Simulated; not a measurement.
# ScRh2AuB, r2SCAN: a self-consistent calculation at fixed positions

Program: an electronic-structure code (development build), plane waves with its own PAW datasets. The cell is a crystal's, with a point defect. It was generated, and needn't be a real material.

## Input

Lengths are in Å, energies in eV and positions fractional. Keys for the starting density, mixing and convergence are left out.

```yaml
crystal:
  lattice:
    - [4.262467, -0.002767, 0.010001]
    - [-0.002767, 4.322345, 0.043201]
    - [0.010001, 0.043201, 4.155844]
  atoms:
    - { symbol: Sc, position: [0.999679, 0.02193, 0.986149] }
    - { symbol: Rh, position: [0.009633, 0.486572, 0.500991] }
    - { symbol: Rh, position: [0.539589, 0.990448, 0.489826] }
    - { symbol: Au, position: [0.501208, 0.517162, 0.982818] }
    - { symbol: B, position: [0.495221, 0.505341, 0.516695] }
kpoints:
  mp_grid: { grid: [4, 4, 4], shift: [0.5, 0.0, 0.5] }
magnetization:
  spin_polarized: false
scf:
  occupations: { method: fermi_dirac }
  lower_state_search: "off"
hamiltonian:
  pseudopotentials: { kind: paw }
  xc: r2scan
basis:
  ecutwfc: 500
```

## Result

- Free energy: -28293.4689 eV per cell, -5658.6938 eV per atom (its zero depends on the PAW datasets)
- Energy extrapolated to zero smearing: -28293.4323 eV per cell
- Valence electrons: 67
- k-points at the start of the run: 32
- Spin: not polarised

Electrons near each atom are the smooth valence density's integral over a sphere (radii in Å: Sc 1.40, Rh 1.40, Au 1.40, B 1.15). The spheres may overlap, only waves up to 11 Å⁻¹ are summed, and the values aren't ionic charges.

| Atom | Electrons |
|---|---|
| Sc 1 | 9.36 |
| Rh 2 | 16.39 |
| Rh 3 | 16.35 |
| Au 4 | 18.21 |
| B 5 | 3.41 |

Long-wave Fourier components of the smooth valence density, as its integral over the cell times exp(-iG·r), in electrons:

| h k l | d, Å | Re | Im |
|---|---|---|---|
| 0 1 0 | 4.322 | -8.80 | 0.22 |
| 1 0 0 | 4.262 | -8.38 | 2.57 |
| 0 0 1 | 4.155 | -6.14 | 1.72 |
| 1 -1 0 | 3.037 | -1.71 | 7.10 |
| 1 1 0 | 3.033 | -2.16 | -0.43 |
| 0 1 1 | 3.026 | -4.19 | -1.04 |
| 1 0 1 | 2.982 | -4.31 | -1.96 |
| 1 0 -1 | 2.968 | -4.63 | -1.66 |
| 0 1 -1 | 2.965 | -4.11 | 2.22 |
| 1 1 1 | 2.470 | 31.4 | -1.13 |
| 1 -1 -1 | 2.465 | 30.7 | -4.42 |
| 1 -1 1 | 2.439 | 30.3 | -0.29 |
| 1 1 -1 | 2.429 | 30.2 | -5.20 |
| 0 2 0 | 2.161 | 27.5 | -0.81 |

This state isn't known to be the ground state.
